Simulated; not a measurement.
# Cu2CaS2, PBE: a self-consistent calculation at fixed positions

Program: an electronic-structure code (development build), plane waves with its own PAW datasets. The cell is strained, with displaced atoms. It was generated, and needn't be a real material.

## Input

Lengths are in Å, energies in eV and positions fractional. Keys for the starting density, mixing and convergence are left out.

```yaml
crystal:
  lattice:
    - [1.986388, 3.443505, 0.035353]
    - [-1.90266, 3.395165, 0.013248]
    - [0.036596, 0.046456, 6.637095]
  atoms:
    - { symbol: Cu, position: [0.343664, 0.34615, 0.349855], spin: 1, spin_axis: [0.49966, 0.86618, 0.00889] }
    - { symbol: Cu, position: [0.689177, 0.670457, 0.646461], spin: 1, spin_axis: [0.49966, 0.86618, 0.00889] }
    - { symbol: Ca, position: [0.065933, 0.996647, 0.992041] }
    - { symbol: S, position: [0.382372, 0.296156, 0.693902] }
    - { symbol: S, position: [0.710152, 0.61485, 0.258573] }
kpoints:
  mp_grid: { grid: [5, 5, 3], shift: [0.5, 0.0, 0.0] }
magnetization:
  noncollinear: true
  spin_orbit: false
scf:
  occupations: { method: fermi_dirac }
hamiltonian:
  pseudopotentials: { kind: paw }
  xc: pbe
basis:
  ecutwfc: 420
```

## Result

The moments were held by a constraint that the input above leaves out: spin_locking {"lock_directions": true}.

- Free energy: -16875.6183 eV per cell, -3375.1237 eV per atom (its zero depends on the PAW datasets)
- Energy extrapolated to zero smearing: -16875.6183 eV per cell
- Valence electrons: 60
- k-points at the start of the run: 38
- Spin: spinor wavefunctions, with every site's spin moment under 0.01 μB

Electrons near each atom are the smooth valence density's integral over a sphere (radii in Å: Cu 1.40, Ca 1.40, S 1.32). The spheres may overlap, only waves up to 11 Å⁻¹ are summed, and the values aren't ionic charges.

| Atom | Electrons |
|---|---|
| Cu 1 | 18.78 |
| Cu 2 | 18.81 |
| Ca 3 | 8.48 |
| S 4 | 5.61 |
| S 5 | 5.51 |

Long-wave Fourier components of the smooth valence density, as its integral over the cell times exp(-iG·r), in electrons:

| h k l | d, Å | Re | Im |
|---|---|---|---|
| 0 0 1 | 6.636 | -14.8 | -0.14 |
| 1 1 0 | 3.418 | -12.6 | 0.03 |
| 1 0 0 | 3.416 | -11.8 | -0.06 |
| 0 1 0 | 3.345 | -13.1 | 0.05 |
| 0 0 2 | 3.318 | -8.25 | -1.28 |
| 1 0 1 | 3.058 | -2.25 | -1.58 |
| 1 1 1 | 3.056 | 29.9 | -6.77 |
| 1 1 -1 | 3.022 | -1.03 | -1.38 |
| 1 0 -1 | 3.017 | 30.1 | -4.10 |
| 0 1 -1 | 2.990 | 30.7 | -2.52 |
| 0 1 1 | 2.984 | -0.85 | 2.88 |
| 1 0 2 | 2.400 | 30.2 | -3.42 |
| 1 1 2 | 2.398 | -10.7 | 1.70 |
| 1 1 -2 | 2.365 | 28.7 | -6.60 |
